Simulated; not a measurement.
# Se4Au3Ta, r2SCAN: a self-consistent calculation at fixed positions

Program: an electronic-structure code (development build), plane waves with its own PAW datasets. The cell is a known structure type with other elements put in, at an estimated volume. It was generated, and needn't be a real material.

## Input

Lengths are in Å, energies in eV and positions fractional. Keys for the starting density, mixing and convergence are left out.

```yaml
crystal:
  lattice:
    - [-3.736639, 3.736639, 3.736639]
    - [3.736639, -3.736639, 3.736639]
    - [3.736639, 3.736639, -3.736639]
  atoms:
    - { symbol: Se, position: [0.36, 0.36, 0.36] }
    - { symbol: Se, position: [0.64, 0.0, 0.0] }
    - { symbol: Se, position: [0.0, 0.0, 0.64] }
    - { symbol: Se, position: [0.0, 0.64, 0.0] }
    - { symbol: Au, position: [0.0, 0.5, 0.5] }
    - { symbol: Au, position: [0.5, 0.0, 0.5] }
    - { symbol: Au, position: [0.5, 0.5, 0.0] }
    - { symbol: Ta, position: [0.0, 0.0, 0.0] }
kpoints:
  mp_grid: { grid: [4, 4, 4], shift: [0.5, 0.5, 0.5] }
magnetization:
  spin_polarized: false
scf:
  occupations: { method: fermi_dirac }
  lower_state_search: "off"
hamiltonian:
  pseudopotentials: { kind: paw }
  xc: r2scan
basis:
  ecutwfc: 500
```

## Result

- Free energy: -71345.7019 eV per cell, -8918.2127 eV per atom (its zero depends on the PAW datasets)
- Energy extrapolated to zero smearing: -71345.6639 eV per cell
- Valence electrons: 134
- k-points at the start of the run: 6
- Spin: not polarised

Electrons near each atom are the smooth valence density's integral over a sphere (radii in Å: Se 1.40, Au 1.40, Ta 1.40). The spheres may overlap, only waves up to 11 Å⁻¹ are summed, and the values aren't ionic charges.

| Atom | Electrons |
|---|---|
| Se 1 | 15.08 |
| Se 2 | 15.08 |
| Se 3 | 15.08 |
| Se 4 | 15.08 |
| Au 5 | 17.53 |
| Au 6 | 17.53 |
| Au 7 | 17.53 |
| Ta 8 | 11.54 |

Long-wave Fourier components of the smooth valence density, as its integral over the cell times exp(-iG·r), in electrons:

| h k l | d, Å | Re | Im |
|---|---|---|---|
| 0 0 1 | 5.284 | 4.06 | 0.00 |
| 0 1 0 | 5.284 | 4.06 | 0.00 |
| 0 1 -1 | 5.284 | 4.06 | 0.00 |
| 1 0 0 | 5.284 | 4.06 | 0.00 |
| 1 0 -1 | 5.284 | 4.06 | 0.00 |
| 1 -1 0 | 5.284 | 4.06 | 0.00 |
| 1 -1 -1 | 3.737 | 18.0 | 0.00 |
| 1 1 -1 | 3.737 | 18.0 | 0.00 |
| 1 -1 1 | 3.737 | 18.0 | 0.00 |
| 0 1 1 | 3.051 | -10.3 | 27.8 |
| 0 1 -2 | 3.051 | -10.3 | 27.8 |
| 0 2 -1 | 3.051 | -10.3 | -27.8 |
| 1 0 1 | 3.051 | -10.3 | 27.8 |
| 1 0 -2 | 3.051 | -10.3 | 27.8 |

This state isn't known to be the ground state.
